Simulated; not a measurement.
# Ba4Si4, PBE: a self-consistent calculation at fixed positions

Program: an electronic-structure code (development build), plane waves with its own PAW datasets. The cell is a known structure type with other elements put in, at an estimated volume. It was generated, and needn't be a real material.

## Input

Lengths are in Å, energies in eV and positions fractional. Keys for the starting density, mixing and convergence are left out.

```yaml
crystal:
  lattice:
    - [5.834735, 0.0, 0.0]
    - [0.0, 5.834735, 0.0]
    - [0.0, 0.0, 5.834735]
  atoms:
    - { symbol: Ba, position: [0.14, 0.14, 0.14] }
    - { symbol: Ba, position: [0.36, 0.86, 0.64] }
    - { symbol: Ba, position: [0.64, 0.36, 0.86] }
    - { symbol: Ba, position: [0.86, 0.64, 0.36] }
    - { symbol: Si, position: [0.84, 0.84, 0.84] }
    - { symbol: Si, position: [0.66, 0.16, 0.34] }
    - { symbol: Si, position: [0.34, 0.66, 0.16] }
    - { symbol: Si, position: [0.16, 0.34, 0.66] }
kpoints:
  mp_grid: { grid: [3, 3, 3], shift: [0.5, 0.5, 0.5] }
magnetization:
  spin_polarized: false
scf:
  occupations: { method: fermi_dirac, width: 0.0186 }
  lower_state_search: "off"
hamiltonian:
  pseudopotentials: { kind: paw }
  xc: pbe
basis:
  ecutwfc: 420
```

## Result

- Free energy: -26337.7063 eV per cell, -3292.2133 eV per atom (its zero depends on the PAW datasets)
- Energy extrapolated to zero smearing: -26337.7025 eV per cell
- Valence electrons: 56
- k-points at the start of the run: 4
- Spin: not polarised

Electrons near each atom are the smooth valence density's integral over a sphere (radii in Å: Ba 1.40, Si 1.40). The spheres may overlap, only waves up to 11 Å⁻¹ are summed, and the values aren't ionic charges.

| Atom | Electrons |
|---|---|
| Ba 1 | 7.57 |
| Ba 2 | 7.57 |
| Ba 3 | 7.57 |
| Ba 4 | 7.57 |
| Si 5 | 3.13 |
| Si 6 | 3.13 |
| Si 7 | 3.13 |
| Si 8 | 3.13 |

Long-wave Fourier components of the smooth valence density, as the integral over the cell of the density times exp(-iG·r), in electrons:

| h k l | d, Å | Re | Im |
|---|---|---|---|
| 0 1 1 | 4.126 | 0.00 | -6.81 |
| 0 1 -1 | 4.126 | 0.00 | -6.81 |
| 1 0 1 | 4.126 | 0.00 | -6.81 |
| 1 0 -1 | 4.126 | 0.00 | 6.81 |
| 1 1 0 | 4.126 | 0.00 | -6.81 |
| 1 -1 0 | 4.126 | 0.00 | -6.81 |
| 1 1 1 | 3.369 | 5.33 | 4.04 |
| 1 1 -1 | 3.369 | 5.33 | -4.04 |
| 1 -1 1 | 3.369 | 5.33 | -4.04 |
| 1 -1 -1 | 3.369 | 5.33 | 4.04 |
| 0 0 2 | 2.917 | -4.17 | 0.00 |
| 0 2 0 | 2.917 | -4.17 | 0.00 |
| 2 0 0 | 2.917 | -4.17 | 0.00 |
| 0 1 2 | 2.609 | 0.00 | -5.24 |

This state isn't known to be the ground state.
